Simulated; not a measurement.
# Pb2Ag2Br2O2, a composed functional: a self-consistent calculation at fixed positions

Program: an electronic-structure code (development build), plane waves with its own PAW datasets. The cell matches entry 1509154 of the Crystallography Open Database, at 1.033 times its volume per atom.

## Input

Lengths are in Å, energies in eV and positions fractional. Keys for the starting density, mixing and convergence are left out.

```yaml
crystal:
  lattice:
    - [4.0237345, 0.0, 0.0]
    - [0.0, 4.0237345, 0.0]
    - [0.0, 0.0, 11.18883218]
  atoms:
    - { symbol: Pb, position: [0.25, 0.25, 0.8912] }
    - { symbol: Pb, position: [0.75, 0.75, 0.1088] }
    - { symbol: Ag, position: [0.25, 0.25, 0.3447] }
    - { symbol: Ag, position: [0.75, 0.75, 0.6553] }
    - { symbol: Br, position: [0.25, 0.25, 0.596] }
    - { symbol: Br, position: [0.75, 0.75, 0.404] }
    - { symbol: O, position: [0.75, 0.25, 0.0] }
    - { symbol: O, position: [0.25, 0.75, 0.0] }
kpoints:
  mp_grid: { grid: [5, 5, 2], shift: [0.0, 0.0, 0.0] }
magnetization:
  spin_polarized: false
scf:
  occupations: { method: methfessel_paxton, width: 0.0748 }
  lower_state_search: "off"
hamiltonian:
  pseudopotentials: { kind: paw }
  xc: { exchange: rpbe, correlation: lyp }
total_charge: -2
basis:
  ecutwfc: 420
```

## Result

- Free energy: -45701.7125 eV per cell, -5712.7141 eV per atom (its zero depends on the PAW datasets)
- Energy extrapolated to zero smearing: -45701.7131 eV per cell
- Valence electrons: 94
- k-points at the start of the run: 12
- Spin: not polarised

Electrons near each atom are the smooth valence density's integral over a sphere (radii in Å: Pb 1.40, Ag 1.40, Br 1.40, O 0.95). The spheres may overlap, only waves up to 11 Å⁻¹ are summed, and the values aren't ionic charges.

| Atom | Electrons |
|---|---|
| Pb 1 | 12.06 |
| Pb 2 | 12.06 |
| Ag 3 | 18.05 |
| Ag 4 | 18.05 |
| Br 5 | 6.24 |
| Br 6 | 6.24 |
| O 7 | 5.69 |
| O 8 | 5.69 |

Long-wave Fourier components of the smooth valence density, as its integral over the cell times exp(-iG·r), in electrons:

| h k l | d, Å | Re | Im |
|---|---|---|---|
| 0 0 1 | 11.189 | 0.90 | 0.00 |
| 0 0 2 | 5.594 | 7.10 | 0.00 |
| 0 1 1 | 3.786 | -7.95 | 0.00 |
| 0 1 -1 | 3.786 | 7.95 | 0.00 |
| 1 0 1 | 3.786 | -7.95 | 0.00 |
| 1 0 -1 | 3.786 | 7.95 | 0.00 |
| 0 0 3 | 3.730 | 31.8 | 0.00 |
| 0 1 2 | 3.267 | 34.6 | 0.00 |
| 0 1 -2 | 3.267 | -34.6 | 0.00 |
| 1 0 2 | 3.267 | 34.6 | 0.00 |
| 1 0 -2 | 3.267 | -34.6 | 0.00 |
| 1 1 0 | 2.845 | -35.0 | 0.00 |
| 1 -1 0 | 2.845 | 35.0 | 0.00 |
| 0 0 4 | 2.797 | -25.3 | 0.00 |

This state isn't known to be the ground state.
